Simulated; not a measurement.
# PtIn2, HSE06: a self-consistent calculation at fixed positions

Program: an electronic-structure code (development build), plane waves with its own PAW datasets. The cell is strained, with displaced atoms. It was generated, and needn't be a real material.

## Input

Lengths are in Å, energies in eV and positions fractional. Keys for the starting density, mixing and convergence are left out.

```yaml
crystal:
  lattice:
    - [0.001162, 3.19267, 3.192928]
    - [3.19051, 0.000643, 3.193447]
    - [3.195166, 3.197845, -0.004013]
  atoms:
    - { symbol: Pt, position: [0.978235, 0.993038, 0.028544] }
    - { symbol: In, position: [0.240723, 0.23576, 0.26887] }
    - { symbol: In, position: [0.768541, 0.749036, 0.735728] }
kpoints:
  mp_grid: { grid: [3, 3, 3], shift: [0, 0, 0] }
magnetization:
  spin_polarized: false
scf:
  occupations: { method: fermi_dirac, width: 0.0445 }
hamiltonian:
  pseudopotentials: { kind: paw }
  xc: hse06
basis:
  ecutwfc: 420
```

## Result

The hybrid ran on the mesh above. Its free energy and density were then corrected to a 5×5×5 mesh, by adding the change that a PBE run showed between the two meshes.

- Free energy: -23730.3846 eV per cell, -7910.1282 eV per atom (its zero depends on the PAW datasets)
- Valence electrons: 44
- k-points at the start of the run: 14
- Spin: not polarised

Electrons near each atom are the smooth valence density's integral over a sphere (radii in Å: Pt 1.40, In 1.40). The spheres may overlap, only waves up to 11 Å⁻¹ are summed, and the values aren't ionic charges.

| Atom | Electrons |
|---|---|
| Pt 1 | 17.18 |
| In 2 | 11.51 |
| In 3 | 11.53 |

Long-wave Fourier components of the smooth valence density, as its integral over the cell times exp(-iG·r), in electrons:

| h k l | d, Å | Re | Im |
|---|---|---|---|
| 0 0 1 | 3.694 | 10.8 | -2.29 |
| 1 1 1 | 3.687 | 12.4 | 0.01 |
| 0 1 0 | 3.686 | 13.5 | 0.59 |
| 1 0 0 | 3.686 | 14.3 | 1.73 |
| 1 1 0 | 3.195 | -4.40 | 1.79 |
| 1 0 1 | 3.195 | -4.34 | 0.20 |
| 0 1 1 | 3.192 | -4.41 | -2.10 |
| 0 1 -1 | 2.261 | 18.6 | 2.40 |
| 1 1 2 | 2.260 | 18.7 | -1.48 |
| 1 0 -1 | 2.260 | 18.3 | 2.24 |
| 2 1 1 | 2.258 | 18.8 | 0.78 |
| 1 2 1 | 2.257 | 18.9 | 0.93 |
| 1 -1 0 | 2.256 | 18.8 | -0.14 |
| 1 0 2 | 1.928 | 6.84 | -1.35 |

This state isn't known to be the ground state.
